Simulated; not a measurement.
# Ge2B2Yb, PBE: a self-consistent calculation at fixed positions

Program: an electronic-structure code (development build), plane waves with its own PAW datasets. The cell is a known structure type with other elements put in, then strained and with its atoms displaced. It was generated, and needn't be a real material.

## Input

Lengths are in Å, energies in eV and positions fractional. Keys for the starting density, mixing and convergence are left out.

```yaml
crystal:
  lattice:
    - [-0.009994, 3.995105, 0.006529]
    - [4.024507, -0.009994, -0.016751]
    - [2.026711, 1.984973, -4.72746]
  atoms:
    - { symbol: Ge, position: [0.381444, 0.394616, 0.24127] }
    - { symbol: Ge, position: [0.640635, 0.608359, 0.778005] }
    - { symbol: B, position: [0.758684, 0.242007, 0.501819] }
    - { symbol: B, position: [0.280853, 0.765619, 0.47485] }
    - { symbol: Yb, position: [0.956624, 0.980583, 0.026927] }
kpoints:
  mp_grid: { grid: [5, 5, 4], shift: [0.5, 0.0, 0.0] }
magnetization:
  spin_polarized: false
scf:
  occupations: { method: gaussian, width: 0.0478 }
  lower_state_search: "off"
hamiltonian:
  pseudopotentials: { kind: paw }
  xc: pbe
basis:
  ecutwfc: 420
```

## Result

- Free energy: -22693.5260 eV per cell, -4538.7052 eV per atom (its zero depends on the PAW datasets)
- Energy extrapolated to zero smearing: -22693.5236 eV per cell
- Valence electrons: 58
- k-points at the start of the run: 51
- Spin: not polarised

Electrons near each atom are the smooth valence density's integral over a sphere (radii in Å: Ge 1.40, B 1.15, Yb 1.40). The spheres may overlap, only waves up to 11 Å⁻¹ are summed, and the values aren't ionic charges.

| Atom | Electrons |
|---|---|
| Ge 1 | 13.38 |
| Ge 2 | 13.23 |
| B 3 | 2.49 |
| B 4 | 2.48 |
| Yb 5 | 22.12 |

Long-wave Fourier components of the smooth valence density, as its integral over the cell times exp(-iG·r), in electrons:

| h k l | d, Å | Re | Im |
|---|---|---|---|
| 0 0 1 | 4.722 | 18.2 | -3.88 |
| 0 1 1 | 3.713 | 3.14 | 0.20 |
| 0 1 0 | 3.691 | 1.58 | 2.39 |
| 1 0 0 | 3.684 | 2.65 | 6.02 |
| 1 0 1 | 3.675 | 1.06 | 4.15 |
| 1 -1 0 | 2.842 | 31.8 | 1.55 |
| 1 1 1 | 2.828 | 31.5 | 1.16 |
| 0 1 2 | 2.490 | 24.6 | -4.52 |
| 1 0 -1 | 2.477 | 24.3 | 6.03 |
| 0 1 -1 | 2.470 | 22.5 | 4.63 |
| 1 0 2 | 2.469 | 23.0 | -2.57 |
| 1 -1 -1 | 2.444 | 14.8 | 4.18 |
| 1 1 2 | 2.430 | 18.3 | 0.29 |
| 1 -1 1 | 2.426 | 20.2 | -0.85 |

This state isn't known to be the ground state.
